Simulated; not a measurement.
# GaCs2Cl6Na, r2SCAN: a self-consistent calculation at fixed positions

Program: an electronic-structure code (development build), plane waves with its own PAW datasets. The cell is a known structure type with other elements put in, then strained and with its atoms displaced. It was generated, and needn't be a real material.

## Input

Lengths are in Å, energies in eV and positions fractional. Keys for the starting density, mixing and convergence are left out.

```yaml
crystal:
  lattice:
    - [0.087416, 5.598768, 5.581195]
    - [5.2002, 0.268945, 5.399666]
    - [5.411076, 5.628114, 0.058069]
  atoms:
    - { symbol: Ga, position: [0.474852, 0.512257, 0.540041] }
    - { symbol: Cs, position: [0.277086, 0.273619, 0.216867] }
    - { symbol: Cs, position: [0.749054, 0.79888, 0.691053] }
    - { symbol: Cl, position: [0.717295, 0.28995, 0.236441] }
    - { symbol: Cl, position: [0.246942, 0.763833, 0.225057] }
    - { symbol: Cl, position: [0.292901, 0.732612, 0.703544] }
    - { symbol: Cl, position: [0.747151, 0.259189, 0.718371] }
    - { symbol: Cl, position: [0.316706, 0.237889, 0.721055] }
    - { symbol: Cl, position: [0.7659, 0.701659, 0.258253] }
    - { symbol: Na, position: [0.012174, 0.032311, 0.965703] }
kpoints:
  mp_grid: { grid: [3, 3, 3], shift: [0.0, 0.0, 0.0] }
magnetization:
  spin_polarized: false
scf:
  occupations: { method: fermi_dirac }
  lower_state_search: "off"
hamiltonian:
  pseudopotentials: { kind: paw }
  xc: r2scan
basis:
  ecutwfc: 500
```

## Result

- Free energy: -23169.3259 eV per cell, -2316.9326 eV per atom (its zero depends on the PAW datasets)
- Energy extrapolated to zero smearing: -23169.3258 eV per cell
- Valence electrons: 82
- k-points at the start of the run: 14
- Spin: not polarised

Electrons near each atom are the smooth valence density's integral over a sphere (radii in Å: Ga 1.40, Cs 1.40, Cl 1.28, Na 1.40). The spheres may overlap, only waves up to 11 Å⁻¹ are summed, and the values aren't ionic charges.

| Atom | Electrons |
|---|---|
| Ga 1 | 11.96 |
| Cs 2 | 6.68 |
| Cs 3 | 6.68 |
| Cl 4 | 6.18 |
| Cl 5 | 6.19 |
| Cl 6 | 6.36 |
| Cl 7 | 6.22 |
| Cl 8 | 6.23 |
| Cl 9 | 6.17 |
| Na 10 | 8.19 |

Long-wave Fourier components of the smooth valence density, as its integral over the cell times exp(-iG·r), in electrons:

| h k l | d, Å | Re | Im |
|---|---|---|---|
| 1 1 1 | 6.387 | -4.97 | 1.11 |
| 0 0 1 | 6.306 | -7.14 | 3.51 |
| 1 0 0 | 6.249 | -9.17 | -1.50 |
| 0 1 0 | 5.979 | -5.82 | -1.11 |
| 1 0 1 | 5.468 | 18.1 | -5.22 |
| 1 1 0 | 5.456 | 18.8 | 1.47 |
| 0 1 1 | 5.255 | 17.8 | -1.44 |
| 2 1 1 | 3.952 | 17.2 | -0.58 |
| 1 1 2 | 3.900 | 16.1 | -5.55 |
| 1 0 -1 | 3.833 | 16.4 | 2.01 |
| 0 1 -1 | 3.779 | 14.7 | -6.55 |
| 1 2 1 | 3.739 | 16.3 | -7.73 |
| 1 -1 0 | 3.687 | 15.6 | -0.63 |
| 2 1 2 | 3.372 | -4.54 | 3.27 |

This state isn't known to be the ground state.
